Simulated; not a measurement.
# MnO3Ca, LDA +U: a self-consistent calculation at fixed positions

Program: an electronic-structure code (development build), plane waves with its own PAW datasets. The cell is a known structure type with other elements put in, at an estimated volume. It was generated, and needn't be a real material.

## Input

Lengths are in Å, energies in eV and positions fractional. Keys for the starting density, mixing and convergence are left out.

```yaml
crystal:
  lattice:
    - [3.85951316, 0.0, 0.0]
    - [0.0, 3.85951316, 0.0]
    - [0.0, 0.0, 3.85951316]
  atoms:
    - { symbol: Mn, position: [0.0, 0.0, 0.0], spin: 3.0 }
    - { symbol: O, position: [0.5, 0.0, 0.0] }
    - { symbol: O, position: [0.0, 0.5, 0.0] }
    - { symbol: O, position: [0.0, 0.0, 0.5] }
    - { symbol: Ca, position: [0.5, 0.5, 0.5] }
kpoints:
  mp_grid: { grid: [5, 5, 5], shift: [0.0, 0.0, 0.0] }
magnetization:
  spin_polarized: true
scf:
  occupations: { method: fermi_dirac, width: 0.0272 }
hamiltonian:
  pseudopotentials: { kind: paw }
  xc: lda
  hubbard:
    projectors: all-electron-ortho-atomic
    sites: [{ species: Mn, l: d, u_eff: 3.38 }]
basis:
  ecutwfc: 420
```

## Result

- Free energy: -7280.6992 eV per cell, -1456.1398 eV per atom (its zero depends on the PAW datasets)
- Energy extrapolated to zero smearing: -7280.6950 eV per cell
- Valence electrons: 43
- k-points at the start of the run: 10
- Spin: collinear
- Total spin moment of the cell: about 3.3 μB

Electrons near each atom are the smooth valence density's integral over a sphere (radii in Å: Mn 1.40, O 0.95, Ca 1.40). The spheres may overlap, only waves up to 11 Å⁻¹ are summed, and the values aren't ionic charges. The spin moments are the program's own, from other spheres that don't overlap.

| Atom | Electrons | Spin moment, μB |
|---|---|---|
| Mn 1 | 15.49 | 2.74 |
| O 2 | 5.64 | 0.05 |
| O 3 | 5.64 | 0.05 |
| O 4 | 5.64 | 0.05 |
| Ca 5 | 8.34 | 0.01 |

Eigenvalues of the Hubbard occupation matrices (spin up; spin down):

- Mn 1 3d: 0.54 0.54 1.00 1.00 1.00; 0.15 0.15 0.15 0.28 0.28

Long-wave Fourier components of the smooth valence density, as its integral over the cell times exp(-iG·r), in electrons:

| h k l | d, Å | Re | Im |
|---|---|---|---|
| 0 0 1 | 3.860 | 9.90 | 0.00 |
| 0 1 0 | 3.860 | 9.90 | 0.00 |
| 1 0 0 | 3.860 | 9.90 | 0.00 |
| 0 1 1 | 2.729 | 10.5 | 0.00 |
| 0 1 -1 | 2.729 | 10.5 | 0.00 |
| 1 0 1 | 2.729 | 10.5 | 0.00 |
| 1 0 -1 | 2.729 | 10.5 | 0.00 |
| 1 1 0 | 2.729 | 10.5 | 0.00 |
| 1 -1 0 | 2.729 | 10.5 | 0.00 |
| 1 1 1 | 2.228 | -6.22 | 0.00 |
| 1 1 -1 | 2.228 | -6.22 | 0.00 |
| 1 -1 1 | 2.228 | -6.22 | 0.00 |
| 1 -1 -1 | 2.228 | -6.22 | 0.00 |
| 0 0 2 | 1.930 | 19.0 | 0.00 |

This state isn't known to be the ground state.
